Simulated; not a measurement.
# SmRh3B2, PBE +U: a self-consistent calculation at fixed positions

Program: an electronic-structure code (development build), plane waves with its own PAW datasets. The cell is strained, with displaced atoms. It was generated, and needn't be a real material.

## Input

Lengths are in Å, energies in eV and positions fractional. Keys for the starting density, mixing and convergence are left out.

```yaml
crystal:
  lattice:
    - [5.469826, -0.019645, 0.020877]
    - [-2.751926, 4.772688, 0.014184]
    - [0.011947, 0.01627, 3.186262]
  atoms:
    - { symbol: Sm, position: [0.978846, 0.993334, 0.96181], spin: 5.0 }
    - { symbol: Rh, position: [0.48028, 0.976056, 0.535195], spin: 1.0 }
    - { symbol: Rh, position: [0.504904, 0.465527, 0.556709], spin: 1.0 }
    - { symbol: Rh, position: [0.985789, 0.51551, 0.419812], spin: 1.0 }
    - { symbol: B, position: [0.337847, 0.701479, 0.004622] }
    - { symbol: B, position: [0.639506, 0.326366, 0.98235] }
kpoints:
  mp_grid: { grid: [4, 4, 6], shift: [0.5, 0.0, 0.0] }
magnetization:
  spin_polarized: true
scf:
  occupations: { method: fermi_dirac }
hamiltonian:
  pseudopotentials: { kind: paw }
  xc: pbe
  hubbard:
    projectors: all-electron-ortho-atomic
    sites:
      - { species: Rh, l: d, u_eff: 1.41 }
      - { species: Sm, l: f, u_eff: 6.57 }
basis:
  ecutwfc: 420
```

## Result

- Free energy: -27763.4787 eV per cell, -4627.2464 eV per atom (its zero depends on the PAW datasets)
- Energy extrapolated to zero smearing: -27763.4270 eV per cell
- Valence electrons: 73
- k-points at the start of the run: 48
- Spin: collinear
- Total spin moment of the cell: about 6.0 μB

Electrons near each atom are the smooth valence density's integral over a sphere (radii in Å: Sm 1.40, Rh 1.40, B 1.15). The spheres may overlap, only waves up to 11 Å⁻¹ are summed, and the values aren't ionic charges. The spin moments are the program's own, from other spheres that don't overlap.

| Atom | Electrons | Spin moment, μB |
|---|---|---|
| Sm 1 | 13.94 | 5.82 |
| Rh 2 | 16.75 | -0.02 |
| Rh 3 | 16.71 | -0.03 |
| Rh 4 | 16.56 | -0.01 |
| B 5 | 2.98 | 0.00 |
| B 6 | 3.18 | 0.00 |

Long-wave Fourier components of the smooth valence density, as its integral over the cell times exp(-iG·r), in electrons:

| h k l | d, Å | Re | Im |
|---|---|---|---|
| 0 1 0 | 4.763 | -3.25 | 1.12 |
| 1 -1 0 | 4.758 | -4.31 | -4.95 |
| 1 0 0 | 4.729 | -4.38 | 1.39 |
| 0 0 1 | 3.186 | -19.3 | 3.36 |
| 1 -2 0 | 2.755 | 1.04 | 10.1 |
| 1 1 0 | 2.737 | 0.35 | 0.53 |
| 2 -1 0 | 2.735 | 0.73 | 3.35 |
| 0 1 1 | 2.661 | 15.6 | 5.36 |
| 1 0 1 | 2.657 | 16.4 | -7.32 |
| 1 -1 1 | 2.649 | 15.2 | 11.6 |
| 1 -1 -1 | 2.646 | 15.4 | -3.51 |
| 0 1 -1 | 2.636 | 13.6 | -5.13 |
| 1 0 -1 | 2.628 | 15.8 | 9.32 |
| 0 2 0 | 2.381 | 29.7 | 5.35 |

This state isn't known to be the ground state. An open f shell has many self-consistent states, and a run often ends in a higher one.
